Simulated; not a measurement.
# As6Na2Os2, PBE: a self-consistent calculation at fixed positions

Program: an electronic-structure code (development build), plane waves with its own PAW datasets. The cell is a known structure type with other elements put in, at an estimated volume. It was generated, and needn't be a real material.

## Input

Lengths are in Å, energies in eV and positions fractional. Keys for the starting density, mixing and convergence are left out.

```yaml
crystal:
  lattice:
    - [3.445075, 0.0, 0.0]
    - [1.722538, -5.725341, 0.0]
    - [0.0, 0.0, -8.426296]
  atoms:
    - { symbol: As, position: [0.9251, 0.1498, 0.75] }
    - { symbol: As, position: [0.0749, 0.8502, 0.25] }
    - { symbol: As, position: [0.6245, 0.751, 0.9431] }
    - { symbol: As, position: [0.3755, 0.249, 0.4431] }
    - { symbol: As, position: [0.3755, 0.249, 0.0569] }
    - { symbol: As, position: [0.6245, 0.751, 0.5569] }
    - { symbol: Na, position: [0.2558, 0.4884, 0.75] }
    - { symbol: Na, position: [0.7442, 0.5116, 0.25] }
    - { symbol: Os, position: [0.0, 0.0, 0.0] }
    - { symbol: Os, position: [0.0, 0.0, 0.5] }
kpoints:
  mp_grid: { grid: [6, 3, 2], shift: [0.5, 0.0, 0.5] }
magnetization:
  spin_polarized: false
scf:
  occupations: { method: fermi_dirac }
  lower_state_search: "off"
hamiltonian:
  pseudopotentials: { kind: paw }
  xc: pbe
basis:
  ecutwfc: 420
```

## Result

- Free energy: -54872.2215 eV per cell, -5487.2222 eV per atom (its zero depends on the PAW datasets)
- Energy extrapolated to zero smearing: -54872.1124 eV per cell
- Valence electrons: 140
- k-points at the start of the run: 9
- Spin: not polarised

Electrons near each atom are the smooth valence density's integral over a sphere (radii in Å: As 1.40, Na 1.40, Os 1.40). The spheres may overlap, only waves up to 11 Å⁻¹ are summed, and the values aren't ionic charges.

| Atom | Electrons |
|---|---|
| As 1 | 14.56 |
| As 2 | 14.56 |
| As 3 | 14.50 |
| As 4 | 14.50 |
| As 5 | 14.50 |
| As 6 | 14.50 |
| Na 7 | 8.63 |
| Na 8 | 8.63 |
| Os 9 | 15.87 |
| Os 10 | 15.87 |

Long-wave Fourier components of the smooth valence density, as its integral over the cell times exp(-iG·r), in electrons:

| h k l | d, Å | Re | Im |
|---|---|---|---|
| 0 1 0 | 5.725 | 26.8 | 0.00 |
| 0 1 1 | 4.736 | 3.81 | 0.00 |
| 0 1 -1 | 4.736 | -3.81 | 0.00 |
| 0 0 2 | 4.213 | 21.0 | 0.00 |
| 0 1 2 | 3.393 | 21.8 | 0.00 |
| 0 1 -2 | 3.393 | 21.8 | 0.00 |
| 1 0 0 | 3.299 | 8.29 | 0.00 |
| 1 1 0 | 3.299 | 8.28 | 0.00 |
| 1 0 1 | 3.072 | -6.00 | 0.00 |
| 1 0 -1 | 3.072 | 6.00 | 0.00 |
| 1 1 1 | 3.072 | 6.00 | 0.00 |
| 1 1 -1 | 3.072 | -6.00 | 0.00 |
| 0 2 0 | 2.863 | -14.5 | 0.00 |
| 0 2 1 | 2.711 | 15.7 | 0.00 |

This state isn't known to be the ground state.
